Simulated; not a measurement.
# H4Mg2, a composed functional: a self-consistent calculation at fixed positions

Program: an electronic-structure code (development build), plane waves with its own PAW datasets. The cell is strained, with displaced atoms. It was generated, and needn't be a real material.

## Input

Lengths are in Å, energies in eV and positions fractional. Keys for the starting density, mixing and convergence are left out.

```yaml
crystal:
  lattice:
    - [4.436926, 0.020169, -0.061047]
    - [0.020169, 4.504433, 0.184428]
    - [-0.040824, 0.123332, 3.056349]
  atoms:
    - { symbol: H, position: [0.307163, 0.303104, 0.020928] }
    - { symbol: H, position: [0.176462, 0.79064, 0.471326] }
    - { symbol: H, position: [0.688941, 0.70161, 0.052967] }
    - { symbol: H, position: [0.799709, 0.20132, 0.499326] }
    - { symbol: Mg, position: [0.011574, 0.023875, 0.996842] }
    - { symbol: Mg, position: [0.514845, 0.497237, 0.529901] }
kpoints:
  mp_grid: { grid: [4, 4, 6], shift: [0.5, 0.5, 0.5] }
magnetization:
  spin_polarized: false
scf:
  occupations: { method: fermi_dirac, width: 0.0171 }
  lower_state_search: "off"
hamiltonian:
  pseudopotentials: { kind: paw }
  xc:
    exchange: { pbe: { weight: 1.0, kappa: 0.515, mu: 0.2414 } }
    correlation: pbe
basis:
  ecutwfc: 420
```

## Result

- Free energy: -3911.5341 eV per cell, -651.9223 eV per atom (its zero depends on the PAW datasets)
- Energy extrapolated to zero smearing: -3911.5341 eV per cell
- Valence electrons: 24
- k-points at the start of the run: 48
- Spin: not polarised

Electrons near each atom are the smooth valence density's integral over a sphere (radii in Å: H 0.66, Mg 1.40). The spheres may overlap, only waves up to 11 Å⁻¹ are summed, and the values aren't ionic charges.

| Atom | Electrons |
|---|---|
| H 1 | 0.70 |
| H 2 | 0.68 |
| H 3 | 0.69 |
| H 4 | 0.71 |
| Mg 5 | 9.08 |
| Mg 6 | 9.09 |

Long-wave Fourier components of the smooth valence density, as its integral over the cell times exp(-iG·r), in electrons:

| h k l | d, Å | Re | Im |
|---|---|---|---|
| 0 1 0 | 4.493 | -0.16 | -1.33 |
| 1 0 0 | 4.436 | 0.03 | 0.20 |
| 1 1 0 | 3.174 | 14.6 | -2.01 |
| 1 -1 0 | 3.140 | 14.7 | -0.27 |
| 0 0 1 | 3.048 | 0.08 | 0.95 |
| 0 1 1 | 2.623 | 12.6 | -1.95 |
| 1 0 -1 | 2.545 | 12.0 | -0.16 |
| 1 0 1 | 2.480 | 11.7 | -2.19 |
| 0 1 -1 | 2.432 | 11.5 | 0.14 |
| 1 -1 -1 | 2.276 | 2.27 | 0.14 |
| 0 2 0 | 2.247 | 10.2 | -1.64 |
| 1 1 1 | 2.241 | -2.09 | 0.39 |
| 2 0 0 | 2.218 | 10.5 | -2.18 |
| 1 1 -1 | 2.158 | -2.06 | -2.31 |

This state isn't known to be the ground state.
